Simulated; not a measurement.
# Zn5Pd4P4, PBE: a self-consistent calculation at fixed positions

Program: an electronic-structure code (development build), plane waves with its own PAW datasets. The cell is a known structure type with other elements put in, then strained and with its atoms displaced. It was generated, and needn't be a real material.

## Input

Lengths are in Å, energies in eV and positions fractional. Keys for the starting density, mixing and convergence are left out.

```yaml
crystal:
  lattice:
    - [0.000174, -0.000521, 3.59404]
    - [5.09353, -5.091904, 1.798004]
    - [5.094447, 5.092995, -1.797511]
  atoms:
    - { symbol: Zn, position: [0.916826, 0.002872, 0.961257] }
    - { symbol: Zn, position: [0.360226, 0.904915, 0.710752] }
    - { symbol: Zn, position: [0.263525, 0.34043, 0.957682] }
    - { symbol: Zn, position: [0.58724, 0.065258, 0.310465] }
    - { symbol: Zn, position: [0.686729, 0.678684, 0.065094] }
    - { symbol: Pd, position: [0.151469, 0.29563, 0.506751] }
    - { symbol: Pd, position: [0.390435, 0.493977, 0.280239] }
    - { symbol: Pd, position: [0.865237, 0.736596, 0.45032] }
    - { symbol: Pd, position: [0.588253, 0.525488, 0.713792] }
    - { symbol: P, position: [0.277299, 0.836933, 0.328013] }
    - { symbol: P, position: [0.049036, 0.699193, 0.824871] }
    - { symbol: P, position: [0.816619, 0.164014, 0.693905] }
    - { symbol: P, position: [0.981868, 0.301051, 0.13648] }
kpoints:
  mp_grid: { grid: [5, 3, 3], shift: [0.5, 0.5, 0.5] }
magnetization:
  spin_polarized: false
scf:
  occupations: { method: fermi_dirac }
  lower_state_search: "off"
hamiltonian:
  pseudopotentials: { kind: paw }
  xc: pbe
basis:
  ecutwfc: 420
```

## Result

- Free energy: -47507.5108 eV per cell, -3654.4239 eV per atom (its zero depends on the PAW datasets)
- Energy extrapolated to zero smearing: -47507.4200 eV per cell
- Valence electrons: 152
- k-points at the start of the run: 23
- Spin: not polarised

Electrons near each atom are the smooth valence density's integral over a sphere (radii in Å: Zn 1.40, Pd 1.40, P 1.39). The spheres may overlap, only waves up to 11 Å⁻¹ are summed, and the values aren't ionic charges.

| Atom | Electrons |
|---|---|
| Zn 1 | 11.52 |
| Zn 2 | 11.52 |
| Zn 3 | 11.84 |
| Zn 4 | 11.41 |
| Zn 5 | 11.34 |
| Pd 6 | 17.41 |
| Pd 7 | 17.55 |
| Pd 8 | 17.87 |
| Pd 9 | 17.52 |
| P 10 | 5.45 |
| P 11 | 5.03 |
| P 12 | 4.74 |
| P 13 | 5.20 |

Long-wave Fourier components of the smooth valence density, as its integral over the cell times exp(-iG·r), in electrons:

| h k l | d, Å | Re | Im |
|---|---|---|---|
| 0 0 1 | 7.204 | -13.1 | -2.09 |
| 0 1 0 | 7.202 | -17.6 | 4.84 |
| 0 1 1 | 5.094 | 2.97 | 1.56 |
| 0 1 -1 | 5.092 | 5.18 | -4.02 |
| 0 0 2 | 3.602 | 2.32 | 9.93 |
| 0 2 0 | 3.601 | 4.67 | 4.48 |
| 1 1 -1 | 3.389 | -10.7 | -9.80 |
| 1 1 0 | 3.389 | -10.9 | 3.82 |
| 1 0 -1 | 3.389 | -2.19 | 1.90 |
| 1 0 0 | 3.389 | -9.67 | -1.29 |
| 0 1 2 | 3.222 | 6.93 | 0.74 |
| 0 2 1 | 3.221 | 3.22 | 0.66 |
| 0 1 -2 | 3.221 | 4.92 | -14.0 |
| 0 2 -1 | 3.220 | 22.1 | -5.74 |

This state isn't known to be the ground state.
